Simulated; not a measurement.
# Ta2As2, HSE06: a self-consistent calculation at fixed positions

Program: an electronic-structure code (development build), plane waves with its own PAW datasets. The cell is a known structure type with other elements put in, then strained and with its atoms displaced. It was generated, and needn't be a real material.

## Input

Lengths are in Å, energies in eV and positions fractional. Keys for the starting density, mixing and convergence are left out.

```yaml
crystal:
  lattice:
    - [-0.011199, 3.417472, -0.002909]
    - [3.577054, -0.011199, -0.057561]
    - [1.881369, 1.708111, -6.165106]
  atoms:
    - { symbol: Ta, position: [0.983504, 0.030184, 0.994336] }
    - { symbol: Ta, position: [0.77597, 0.236166, 0.492322] }
    - { symbol: As, position: [0.51099, 0.489657, 0.998262] }
    - { symbol: As, position: [0.239937, 0.731615, 0.50052] }
kpoints:
  mp_grid: { grid: [4, 3, 2], shift: [0, 0, 0] }
magnetization:
  spin_polarized: false
scf:
  occupations: { method: methfessel_paxton, width: 0.2475 }
hamiltonian:
  pseudopotentials: { kind: paw }
  xc: hse06
basis:
  ecutwfc: 420
```

## Result

The hybrid ran on the mesh above. Its free energy and density were then corrected to a 6×5×3 mesh, by adding the change that a PBE run showed between the two meshes.

- Free energy: -29578.6273 eV per cell, -7394.6568 eV per atom (its zero depends on the PAW datasets)
- Valence electrons: 56
- k-points at the start of the run: 14
- Spin: not polarised

Electrons near each atom are the smooth valence density's integral over a sphere (radii in Å: Ta 1.40, As 1.40). The spheres may overlap, only waves up to 11 Å⁻¹ are summed, and the values aren't ionic charges.

| Atom | Electrons |
|---|---|
| Ta 1 | 11.30 |
| Ta 2 | 11.27 |
| As 3 | 14.63 |
| As 4 | 14.60 |

Long-wave Fourier components of the smooth valence density, as its integral over the cell times exp(-iG·r), in electrons:

| h k l | d, Å | Re | Im |
|---|---|---|---|
| 0 0 1 | 6.133 | 0.01 | 0.05 |
| 0 1 1 | 3.463 | -3.21 | -5.42 |
| 0 1 0 | 3.404 | -4.09 | 1.18 |
| 1 0 1 | 3.294 | -5.00 | 5.11 |
| 1 0 0 | 3.291 | -1.55 | -1.98 |
| 0 0 2 | 3.066 | 33.7 | 1.27 |
| 0 1 2 | 2.735 | -3.66 | 2.16 |
| 0 1 -1 | 2.650 | -2.96 | -5.45 |
| 1 0 2 | 2.624 | -2.88 | -2.32 |
| 1 0 -1 | 2.620 | -5.47 | 4.96 |
| 1 -1 0 | 2.478 | -0.16 | 1.98 |
| 1 1 1 | 2.463 | 0.15 | -1.55 |
| 1 -1 -1 | 2.315 | 24.8 | -1.76 |
| 1 1 2 | 2.304 | 25.0 | 1.57 |

This state isn't known to be the ground state.
